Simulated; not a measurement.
# GeCs2F6, r2SCAN: a self-consistent calculation at fixed positions

Program: an electronic-structure code (development build), plane waves with its own PAW datasets. The cell is strained, with displaced atoms. It was generated, and needn't be a real material.

## Input

Lengths are in Å, energies in eV and positions fractional. Keys for the starting density, mixing and convergence are left out.

```yaml
crystal:
  lattice:
    - [-0.034721, 4.485443, 4.498897]
    - [4.487898, -0.015717, 4.479894]
    - [4.505844, 4.484385, -0.033664]
  atoms:
    - { symbol: Ge, position: [0.987946, 0.99547, 0.016059] }
    - { symbol: Cs, position: [0.253784, 0.251984, 0.236669] }
    - { symbol: Cs, position: [0.736511, 0.767334, 0.728488] }
    - { symbol: F, position: [0.801766, 0.200916, 0.181059] }
    - { symbol: F, position: [0.221148, 0.784699, 0.204893] }
    - { symbol: F, position: [0.204395, 0.761269, 0.821389] }
    - { symbol: F, position: [0.836549, 0.181765, 0.783569] }
    - { symbol: F, position: [0.223932, 0.198128, 0.775632] }
    - { symbol: F, position: [0.792281, 0.794254, 0.243372] }
kpoints:
  mp_grid: { grid: [4, 4, 4], shift: [0.0, 0.5, 0.0] }
magnetization:
  spin_polarized: false
scf:
  occupations: { method: fermi_dirac, width: 0.0103 }
  lower_state_search: "off"
hamiltonian:
  pseudopotentials: { kind: paw }
  xc: r2scan
basis:
  ecutwfc: 500
```

## Result

- Free energy: -20542.2629 eV per cell, -2282.4737 eV per atom (its zero depends on the PAW datasets)
- Energy extrapolated to zero smearing: -20542.2629 eV per cell
- Valence electrons: 74
- k-points at the start of the run: 32
- Spin: not polarised

Electrons near each atom are the smooth valence density's integral over a sphere (radii in Å: Ge 1.40, Cs 1.40, F 0.96). The spheres may overlap, only waves up to 11 Å⁻¹ are summed, and the values aren't ionic charges.

| Atom | Electrons |
|---|---|
| Ge 1 | 15.08 |
| Cs 2 | 6.68 |
| Cs 3 | 6.68 |
| F 4 | 6.84 |
| F 5 | 6.73 |
| F 6 | 6.72 |
| F 7 | 6.80 |
| F 8 | 6.71 |
| F 9 | 6.77 |

Long-wave Fourier components of the smooth valence density, as the integral over the cell of the density times exp(-iG·r), in electrons:

| h k l | d, Å | Re | Im |
|---|---|---|---|
| 1 0 0 | 5.222 | 22.3 | -0.37 |
| 0 0 1 | 5.221 | 21.4 | -1.11 |
| 0 1 0 | 5.193 | 22.7 | 1.18 |
| 1 1 1 | 5.169 | 25.1 | -0.18 |
| 0 1 1 | 4.514 | 15.4 | -1.10 |
| 1 1 0 | 4.506 | 14.7 | 2.07 |
| 1 0 1 | 4.493 | 15.6 | -1.98 |
| 1 0 -1 | 3.208 | 8.16 | -1.28 |
| 1 -1 0 | 3.190 | 9.30 | 4.07 |
| 0 1 -1 | 3.187 | 7.13 | -0.03 |
| 1 1 2 | 3.178 | 8.96 | -1.91 |
| 2 1 1 | 3.176 | 9.65 | 5.55 |
| 1 2 1 | 3.171 | 9.43 | -0.36 |
| 1 -1 -1 | 2.731 | 5.20 | 1.01 |

This state isn't known to be the ground state.
